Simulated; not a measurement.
# Cd2V4O8, PBE +U: a self-consistent calculation at fixed positions

Program: an electronic-structure code (development build), plane waves with its own PAW datasets. The cell matches entry 9012330 of the Crystallography Open Database, at 0.980 times its volume per atom.

## Input

Lengths are in Å, energies in eV and positions fractional. Keys for the starting density, mixing and convergence are left out.

```yaml
crystal:
  lattice:
    - [0.0, 4.31787853, 4.31787853]
    - [4.31787853, 0.0, 4.31787853]
    - [4.31787853, 4.31787853, 0.0]
  atoms:
    - { symbol: Cd, position: [0.0, 0.0, 0.0] }
    - { symbol: Cd, position: [0.25, 0.25, 0.25] }
    - { symbol: V, position: [0.625, 0.625, 0.625], spin: 2.0 }
    - { symbol: V, position: [0.125, 0.625, 0.625], spin: 2.0 }
    - { symbol: V, position: [0.625, 0.625, 0.125], spin: 2.0 }
    - { symbol: V, position: [0.625, 0.125, 0.625], spin: 2.0 }
    - { symbol: O, position: [0.394, 0.394, 0.394] }
    - { symbol: O, position: [0.432, 0.856, 0.856] }
    - { symbol: O, position: [0.394, 0.394, 0.818] }
    - { symbol: O, position: [0.856, 0.432, 0.856] }
    - { symbol: O, position: [0.818, 0.394, 0.394] }
    - { symbol: O, position: [0.856, 0.856, 0.856] }
    - { symbol: O, position: [0.394, 0.818, 0.394] }
    - { symbol: O, position: [0.856, 0.856, 0.432] }
kpoints:
  mp_grid: { grid: [4, 4, 4], shift: [0.0, 0.0, 0.0] }
magnetization:
  spin_polarized: true
scf:
  occupations: { method: fermi_dirac, width: 0.0123 }
hamiltonian:
  pseudopotentials: { kind: paw }
  xc: pbe
  hubbard:
    projectors: all-electron-ortho-atomic
    sites: [{ species: V, l: d, u_eff: 5.43 }]
basis:
  ecutwfc: 420
```

## Result

- Free energy: -32691.9548 eV per cell, -2335.1396 eV per atom (its zero depends on the PAW datasets)
- Energy extrapolated to zero smearing: -32691.9548 eV per cell
- Valence electrons: 140
- k-points at the start of the run: 36 (the crystal's symmetry wasn't imposed)
- Spin: collinear
- Total spin moment of the cell: about 8.0 μB

Electrons near each atom are the smooth valence density's integral over a sphere (radii in Å: Cd 1.40, V 1.40, O 0.95). The spheres may overlap, only waves up to 11 Å⁻¹ are summed, and the values aren't ionic charges. The spin moments are the program's own, from other spheres that don't overlap.

| Atom | Electrons | Spin moment, μB |
|---|---|---|
| Cd 1 | 18.89 | 0.01 |
| Cd 2 | 18.89 | 0.01 |
| V 3 | 12.81 | 1.57 |
| V 4 | 12.80 | 1.57 |
| V 5 | 12.82 | 1.57 |
| V 6 | 12.80 | 1.57 |
| O 7 | 5.80 | -0.01 |
| O 8 | 5.80 | -0.01 |
| O 9 | 5.80 | -0.01 |
| O 10 | 5.80 | -0.01 |
| O 11 | 5.80 | -0.01 |
| O 12 | 5.80 | -0.01 |
| O 13 | 5.80 | -0.01 |
| O 14 | 5.80 | -0.01 |

Long-wave Fourier components of the smooth valence density, as its integral over the cell times exp(-iG·r), in electrons:

| h k l | d, Å | Re | Im |
|---|---|---|---|
| 0 0 1 | 4.986 | -3.64 | 3.64 |
| 0 1 0 | 4.986 | -3.58 | 3.58 |
| 1 0 0 | 4.986 | -3.58 | 3.58 |
| 1 1 1 | 4.986 | -3.60 | -3.60 |
| 1 1 0 | 4.318 | 0.00 | 0.02 |
| 0 1 -1 | 3.053 | 29.4 | 0.00 |
| 1 0 -1 | 3.053 | 29.4 | 0.00 |
| 1 1 2 | 3.053 | 29.3 | 0.00 |
| 1 2 1 | 3.053 | 29.4 | 0.00 |
| 1 -1 0 | 3.053 | 29.3 | 0.00 |
| 2 1 1 | 3.053 | 29.4 | 0.00 |
| 1 1 -1 | 2.604 | 21.2 | -21.2 |
| 1 2 0 | 2.604 | 21.1 | 21.1 |
| 2 1 0 | 2.604 | 21.1 | 21.1 |

This state isn't known to be the ground state.
